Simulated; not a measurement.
# RbAlF4, r2SCANh: a self-consistent calculation at fixed positions

Program: an electronic-structure code (development build), plane waves with its own PAW datasets. The cell is strained, with displaced atoms. It was generated, and needn't be a real material.

## Input

Lengths are in Å, energies in eV and positions fractional. Keys for the starting density, mixing and convergence are left out.

```yaml
crystal:
  lattice:
    - [3.598941, 0.018301, -0.027683]
    - [0.018301, 3.756159, 0.014831]
    - [-0.047715, 0.025564, 6.223978]
  atoms:
    - { symbol: Rb, position: [0.465862, 0.455745, 0.523817] }
    - { symbol: Al, position: [0.020761, 0.037875, 0.980836] }
    - { symbol: F, position: [0.425632, 0.973264, 0.000875] }
    - { symbol: F, position: [0.022472, 0.542007, 0.013893] }
    - { symbol: F, position: [0.013143, 0.979618, 0.28094] }
    - { symbol: F, position: [0.983015, 0.985003, 0.709038] }
kpoints:
  mp_grid: { grid: [3, 3, 2], shift: [0, 0, 0] }
magnetization:
  spin_polarized: false
scf:
  occupations: { method: fermi_dirac }
hamiltonian:
  pseudopotentials: { kind: paw }
  xc: r2scanh
basis:
  ecutwfc: 500
```

## Result

The hybrid ran on the mesh above. Its free energy and density were then corrected to a 5×5×3 mesh, by adding the change that an r2SCAN run showed between the two meshes.

- Free energy: -7064.6854 eV per cell, -1177.4476 eV per atom (its zero depends on the PAW datasets)
- Valence electrons: 40
- k-points at the start of the run: 10
- Spin: not polarised

Electrons near each atom are the smooth valence density's integral over a sphere (radii in Å: Rb 1.40, Al 1.40, F 0.96). The spheres may overlap, only waves up to 11 Å⁻¹ are summed, and the values aren't ionic charges.

| Atom | Electrons |
|---|---|
| Rb 1 | 7.47 |
| Al 2 | 5.67 |
| F 3 | 6.94 |
| F 4 | 6.83 |
| F 5 | 6.78 |
| F 6 | 6.83 |

Long-wave Fourier components of the smooth valence density, as its integral over the cell times exp(-iG·r), in electrons:

| h k l | d, Å | Re | Im |
|---|---|---|---|
| 0 0 1 | 6.223 | 5.01 | 0.48 |
| 0 1 0 | 3.756 | 7.98 | 2.34 |
| 1 0 0 | 3.599 | 8.31 | -4.66 |
| 0 1 1 | 3.227 | 2.91 | 3.09 |
| 0 1 -1 | 3.204 | 1.82 | 3.53 |
| 1 0 -1 | 3.136 | 3.65 | -1.46 |
| 0 0 2 | 3.112 | 5.56 | -2.83 |
| 1 0 1 | 3.095 | 1.64 | -3.78 |
| 1 1 0 | 2.611 | 4.46 | 1.68 |
| 1 -1 0 | 2.585 | 3.69 | -3.40 |
| 1 1 -1 | 2.413 | -12.2 | -3.41 |
| 0 1 2 | 2.406 | -11.1 | 1.39 |
| 1 1 1 | 2.403 | -13.7 | -2.08 |
| 1 -1 -1 | 2.402 | -13.2 | -2.68 |

This state isn't known to be the ground state.
